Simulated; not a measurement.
# Ni2Te2, PBE: a self-consistent calculation at fixed positions

Program: an electronic-structure code (development build), plane waves with its own PAW datasets. The cell is a known structure type with other elements put in, at an estimated volume. It was generated, and needn't be a real material.

## Input

Lengths are in Å, energies in eV and positions fractional. Keys for the starting density, mixing and convergence are left out.

```yaml
crystal:
  lattice:
    - [5.64441819, 2.82220909, 2.82220909]
    - [2.82220909, 5.64441819, 2.82220909]
    - [2.82220909, 2.82220909, 5.64441819]
  atoms:
    - { symbol: Ni, position: [0.0, 0.0, 0.0], spin: 2.0 }
    - { symbol: Ni, position: [0.5, 0.5, 0.5], spin: -2.0 }
    - { symbol: Te, position: [0.25, 0.25, 0.25] }
    - { symbol: Te, position: [0.75, 0.75, 0.75] }
kpoints:
  mp_grid: { grid: [5, 5, 5], shift: [0.0, 0.0, 0.0] }
magnetization:
  spin_polarized: true
scf:
  occupations: { method: fermi_dirac }
hamiltonian:
  pseudopotentials: { kind: paw }
  xc: pbe
basis:
  ecutwfc: 420
```

## Result

- Free energy: -25638.9886 eV per cell, -6409.7471 eV per atom (its zero depends on the PAW datasets)
- Energy extrapolated to zero smearing: -25638.9233 eV per cell
- Valence electrons: 68
- k-points at the start of the run: 19
- Spin: collinear
- Total spin moment of the cell: about 0.0 μB

Electrons near each atom are the smooth valence density's integral over a sphere (radii in Å: Ni 1.38, Te 1.40). The spheres may overlap, only waves up to 11 Å⁻¹ are summed, and the values aren't ionic charges. The spin moments are the program's own, from other spheres that don't overlap.

| Atom | Electrons | Spin moment, μB |
|---|---|---|
| Ni 1 | 17.20 | 0.31 |
| Ni 2 | 17.20 | -0.31 |
| Te 3 | 14.02 | 0.00 |
| Te 4 | 14.02 | 0.00 |

Long-wave Fourier components of the smooth valence density, as the integral over the cell of the density times exp(-iG·r), in electrons:

| h k l | d, Å | Re | Im |
|---|---|---|---|
| 0 1 1 | 3.259 | 8.20 | 0.00 |
| 1 0 1 | 3.259 | 8.20 | 0.00 |
| 1 1 0 | 3.259 | 8.20 | 0.00 |
| 2 2 2 | 3.259 | 8.21 | 0.00 |
| 1 1 2 | 2.822 | 44.0 | 0.00 |
| 1 2 1 | 2.822 | 44.0 | 0.00 |
| 2 1 1 | 2.822 | 44.0 | 0.00 |
| 0 1 -1 | 1.996 | 32.9 | 0.00 |
| 1 0 -1 | 1.996 | 32.9 | 0.00 |
| 1 -1 0 | 1.996 | 32.9 | 0.00 |
| 2 3 3 | 1.996 | 32.9 | 0.00 |
| 3 2 3 | 1.996 | 32.9 | 0.00 |
| 3 3 2 | 1.996 | 32.9 | 0.00 |
| 0 0 2 | 1.702 | 8.66 | 0.00 |

This state isn't known to be the ground state.
